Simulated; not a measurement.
# PrBi2IO4, r2SCAN: a self-consistent calculation at fixed positions

Program: an electronic-structure code (development build), plane waves with its own PAW datasets. The cell is a known structure type with other elements put in, then strained and with its atoms displaced. It was generated, and needn't be a real material.

## Input

Lengths are in Å, energies in eV and positions fractional. Keys for the starting density, mixing and convergence are left out.

```yaml
crystal:
  lattice:
    - [4.167541, 0.0158, 0.044888]
    - [0.0158, 4.078997, 0.042925]
    - [0.103572, 0.099042, 9.26015]
  atoms:
    - { symbol: Pr, position: [0.997815, 0.025492, 0.005637] }
    - { symbol: Bi, position: [0.506704, 0.506964, 0.705497] }
    - { symbol: Bi, position: [0.500222, 0.491151, 0.284309] }
    - { symbol: I, position: [0.997338, 0.004106, 0.496291] }
    - { symbol: O, position: [0.528019, 0.00486, 0.843202] }
    - { symbol: O, position: [0.992779, 0.482194, 0.855327] }
    - { symbol: O, position: [0.499819, 0.988647, 0.159495] }
    - { symbol: O, position: [0.976558, 0.482609, 0.160927] }
kpoints:
  mp_grid: { grid: [4, 5, 2], shift: [0.5, 0.0, 0.0] }
magnetization:
  spin_polarized: false
scf:
  occupations: { method: fermi_dirac, width: 0.1497 }
  lower_state_search: standard
hamiltonian:
  pseudopotentials: { kind: paw }
  xc: r2scan
basis:
  ecutwfc: 500
```

## Result

- Free energy: -41576.5485 eV per cell, -5197.0686 eV per atom (its zero depends on the PAW datasets)
- Energy extrapolated to zero smearing: -41576.2389 eV per cell
- Valence electrons: 84
- k-points at the start of the run: 20
- Spin: not polarised

Electrons near each atom are the smooth valence density's integral over a sphere (radii in Å: Pr 1.40, Bi 1.40, I 1.40, O 0.95). The spheres may overlap, only waves up to 11 Å⁻¹ are summed, and the values aren't ionic charges.

| Atom | Electrons |
|---|---|
| Pr 1 | 10.28 |
| Bi 2 | 12.49 |
| Bi 3 | 12.58 |
| I 4 | 15.14 |
| O 5 | 5.59 |
| O 6 | 5.60 |
| O 7 | 5.63 |
| O 8 | 5.64 |

Long-wave Fourier components of the smooth valence density, as the integral over the cell of the density times exp(-iG·r), in electrons:

| h k l | d, Å | Re | Im |
|---|---|---|---|
| 0 0 1 | 9.257 | 2.13 | -1.38 |
| 0 0 2 | 4.628 | -5.27 | -0.71 |
| 1 0 0 | 4.167 | 0.32 | 2.70 |
| 0 1 0 | 4.078 | 0.24 | -2.64 |
| 1 0 1 | 3.831 | -0.27 | 0.31 |
| 1 0 -1 | 3.769 | 1.04 | 1.35 |
| 0 1 1 | 3.761 | -0.84 | -1.49 |
| 0 1 -1 | 3.703 | 0.23 | -1.25 |
| 1 0 2 | 3.131 | 31.1 | 0.64 |
| 0 1 2 | 3.092 | 30.3 | -0.10 |
| 0 0 3 | 3.086 | -11.7 | 1.31 |
| 1 0 -2 | 3.064 | 30.7 | -1.99 |
| 0 1 -2 | 3.028 | 28.1 | -1.47 |
| 1 1 0 | 2.925 | 12.8 | -2.36 |

This state isn't known to be the ground state. Spin polarisation was switched off, and a magnetic state may lie much lower.
